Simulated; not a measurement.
# Al2HgS4, r2SCAN: a self-consistent calculation at fixed positions

Program: an electronic-structure code (development build), plane waves with its own PAW datasets. The cell is strained, with displaced atoms. It was generated, and needn't be a real material.

## Input

Lengths are in Å, energies in eV and positions fractional. Keys for the starting density, mixing and convergence are left out.

```yaml
crystal:
  lattice:
    - [-0.004655, 5.516236, 0.037681]
    - [5.432766, -0.004655, 0.040712]
    - [2.675999, 2.720567, -5.26961]
  atoms:
    - { symbol: Al, position: [0.508654, 0.512918, 0.993152] }
    - { symbol: Hg, position: [0.006244, 0.000413, 0.99827] }
    - { symbol: Al, position: [0.74317, 0.250084, 0.501211] }
    - { symbol: S, position: [0.404518, 0.431598, 0.722833] }
    - { symbol: S, position: [0.5894, 0.124018, 0.271458] }
    - { symbol: S, position: [0.87764, 0.857733, 0.723954] }
    - { symbol: S, position: [0.138834, 0.600497, 0.280367] }
kpoints:
  mp_grid: { grid: [4, 4, 4], shift: [0.5, 0.0, 0.0] }
magnetization:
  spin_polarized: false
scf:
  occupations: { method: fermi_dirac, width: 0.0549 }
  lower_state_search: "off"
hamiltonian:
  pseudopotentials: { kind: paw }
  xc: r2scan
basis:
  ecutwfc: 500
```

## Result

- Free energy: -18538.5435 eV per cell, -2648.3634 eV per atom (its zero depends on the PAW datasets)
- Energy extrapolated to zero smearing: -18538.5435 eV per cell
- Valence electrons: 50
- k-points at the start of the run: 32
- Spin: not polarised

Electrons near each atom are the smooth valence density's integral over a sphere (radii in Å: Al 1.40, Hg 1.40, S 1.32). The spheres may overlap, only waves up to 11 Å⁻¹ are summed, and the values aren't ionic charges.

| Atom | Electrons |
|---|---|
| Al 1 | 2.34 |
| Hg 2 | 18.59 |
| Al 3 | 2.18 |
| S 4 | 5.41 |
| S 5 | 5.41 |
| S 6 | 5.42 |
| S 7 | 5.38 |

Long-wave Fourier components of the smooth valence density, as the integral over the cell of the density times exp(-iG·r), in electrons:

| h k l | d, Å | Re | Im |
|---|---|---|---|
| 0 0 1 | 5.308 | 13.8 | 0.25 |
| 1 0 0 | 4.922 | 13.5 | 0.40 |
| 1 0 1 | 4.868 | 13.5 | -1.16 |
| 0 1 0 | 4.865 | 13.2 | -0.23 |
| 0 1 1 | 4.807 | 13.3 | 0.39 |
| 1 -1 0 | 3.874 | 14.9 | -0.31 |
| 1 1 1 | 3.867 | 15.1 | -0.28 |
| 1 1 0 | 3.155 | 14.4 | 10.5 |
| 1 -1 1 | 3.131 | 13.9 | 10.7 |
| 1 -1 -1 | 3.128 | 14.0 | -11.7 |
| 1 1 2 | 3.096 | 13.4 | -11.0 |
| 1 0 -1 | 2.997 | 13.1 | -0.98 |
| 0 1 -1 | 2.985 | 13.6 | 0.49 |
| 1 0 2 | 2.960 | 13.2 | 0.34 |

This state isn't known to be the ground state.
